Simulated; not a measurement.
# Si6V3, a composed functional: a self-consistent calculation at fixed positions

Program: an electronic-structure code (development build), plane waves with its own PAW datasets. The cell is a known structure type with other elements put in, then strained and with its atoms displaced. It was generated, and needn't be a real material.

## Input

Lengths are in Å, energies in eV and positions fractional. Keys for the starting density, mixing and convergence are left out.

```yaml
crystal:
  lattice:
    - [2.273185, 3.98526, -0.004877]
    - [-2.288605, 3.994163, -0.033398]
    - [0.039165, -0.030346, 6.403337]
  atoms:
    - { symbol: Si, position: [0.193322, 0.096025, 0.489987] }
    - { symbol: Si, position: [0.852085, 0.40394, 0.816006] }
    - { symbol: Si, position: [0.723709, 0.17964, 0.173135] }
    - { symbol: Si, position: [0.834403, 0.777762, 0.495874] }
    - { symbol: Si, position: [0.144075, 0.704153, 0.845334] }
    - { symbol: Si, position: [0.295959, 0.872522, 0.159182] }
    - { symbol: V, position: [0.500918, 0.456768, 0.497398] }
    - { symbol: V, position: [0.575448, 0.972033, 0.83106] }
    - { symbol: V, position: [0.986069, 0.569665, 0.171662] }
kpoints:
  mp_grid: { grid: [5, 5, 3], shift: [0.0, 0.5, 0.5] }
magnetization:
  spin_polarized: false
scf:
  occupations: { method: fermi_dirac, width: 0.0447 }
  lower_state_search: "off"
hamiltonian:
  pseudopotentials: { kind: paw }
  xc:
    exchange: { pbe: { weight: 1.0, kappa: 0.574, mu: 0.1151 } }
    correlation: pbesol
basis:
  ecutwfc: 420
```

## Result

- Free energy: -12361.8308 eV per cell, -1373.5368 eV per atom (its zero depends on the PAW datasets)
- Energy extrapolated to zero smearing: -12361.8176 eV per cell
- Valence electrons: 63
- k-points at the start of the run: 38
- Spin: not polarised

Electrons near each atom are the smooth valence density's integral over a sphere (radii in Å: Si 1.40, V 1.40). The spheres may overlap, only waves up to 11 Å⁻¹ are summed, and the values aren't ionic charges.

| Atom | Electrons |
|---|---|
| Si 1 | 3.73 |
| Si 2 | 3.80 |
| Si 3 | 3.84 |
| Si 4 | 3.93 |
| Si 5 | 3.92 |
| Si 6 | 3.92 |
| V 7 | 12.57 |
| V 8 | 12.76 |
| V 9 | 12.77 |

Long-wave Fourier components of the smooth valence density, as its integral over the cell times exp(-iG·r), in electrons:

| h k l | d, Å | Re | Im |
|---|---|---|---|
| 0 0 1 | 6.403 | -0.53 | -0.53 |
| 1 1 0 | 3.990 | -7.61 | 7.51 |
| 0 1 0 | 3.967 | -6.76 | 4.60 |
| 1 0 0 | 3.954 | -5.68 | 5.48 |
| 1 1 -1 | 3.401 | -14.7 | 1.89 |
| 0 1 -1 | 3.396 | 6.68 | -7.40 |
| 1 0 1 | 3.373 | 5.69 | -10.7 |
| 1 1 1 | 3.372 | -13.8 | -0.56 |
| 1 0 -1 | 3.355 | 11.8 | 15.0 |
| 0 1 1 | 3.349 | 9.15 | 17.1 |
| 0 0 2 | 3.201 | -0.79 | 0.64 |
| 0 1 -2 | 2.510 | -7.69 | -14.2 |
| 1 1 -2 | 2.509 | 13.3 | -0.13 |
| 1 0 2 | 2.495 | -9.81 | -13.2 |

This state isn't known to be the ground state.
